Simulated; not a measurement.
# Cr2S4Li2, r2SCAN: a self-consistent calculation at fixed positions

Program: an electronic-structure code (development build), plane waves with its own PAW datasets. The cell is strained, with displaced atoms. It was generated, and needn't be a real material.

## Input

Lengths are in Å, energies in eV and positions fractional. Keys for the starting density, mixing and convergence are left out.

```yaml
crystal:
  lattice:
    - [5.145774, 2.988944, -0.061921]
    - [-1.697895, 2.95887, -0.014847]
    - [1.682941, 2.920374, 5.901234]
  atoms:
    - { symbol: Cr, position: [0.01193, 0.989875, 0.985536] }
    - { symbol: Cr, position: [0.48164, 0.488082, 0.016381] }
    - { symbol: S, position: [0.093901, 0.417904, 0.197351] }
    - { symbol: S, position: [0.542636, 0.867927, 0.222855] }
    - { symbol: S, position: [0.452675, 0.125465, 0.793117] }
    - { symbol: S, position: [0.948102, 0.590349, 0.789217] }
    - { symbol: Li, position: [0.249776, 0.253055, 0.485757] }
    - { symbol: Li, position: [0.733358, 0.770618, 0.520105] }
kpoints:
  mp_grid: { grid: [4, 6, 3], shift: [0.5, 0.5, 0.5] }
magnetization:
  spin_polarized: false
scf:
  occupations: { method: fermi_dirac }
  lower_state_search: "off"
hamiltonian:
  pseudopotentials: { kind: paw }
  xc: r2scan
basis:
  ecutwfc: 500
```

## Result

- Free energy: -10804.8851 eV per cell, -1350.6106 eV per atom (its zero depends on the PAW datasets)
- Energy extrapolated to zero smearing: -10804.7249 eV per cell
- Valence electrons: 58
- k-points at the start of the run: 36
- Spin: not polarised

Electrons near each atom are the smooth valence density's integral over a sphere (radii in Å: Cr 1.40, S 1.32, Li 1.40). The spheres may overlap, only waves up to 11 Å⁻¹ are summed, and the values aren't ionic charges.

| Atom | Electrons |
|---|---|
| Cr 1 | 13.68 |
| Cr 2 | 14.04 |
| S 3 | 5.65 |
| S 4 | 5.53 |
| S 5 | 5.57 |
| S 6 | 5.54 |
| Li 7 | 2.82 |
| Li 8 | 2.68 |

Long-wave Fourier components of the smooth valence density, as the integral over the cell of the density times exp(-iG·r), in electrons:

| h k l | d, Å | Re | Im |
|---|---|---|---|
| 0 0 1 | 5.939 | 24.6 | -0.04 |
| 1 0 0 | 5.365 | -0.90 | -3.57 |
| 1 0 1 | 5.276 | -1.26 | 0.19 |
| 1 0 -1 | 3.328 | 1.90 | -4.71 |
| 0 1 0 | 3.286 | -0.83 | 0.09 |
| 0 1 1 | 3.271 | -0.03 | 1.66 |
| 1 0 2 | 3.265 | 0.59 | 1.73 |
| 2 0 1 | 2.975 | 17.5 | 1.73 |
| 0 0 2 | 2.969 | 12.6 | -0.25 |
| 1 1 1 | 2.966 | 16.8 | 1.72 |
| 1 -1 0 | 2.953 | 16.9 | -0.11 |
| 2 0 0 | 2.682 | 19.7 | -0.23 |
| 1 1 0 | 2.673 | 5.83 | 2.20 |
| 1 -1 -1 | 2.647 | 5.57 | -0.80 |

This state isn't known to be the ground state. Spin polarisation was switched off, and a magnetic state may lie much lower.
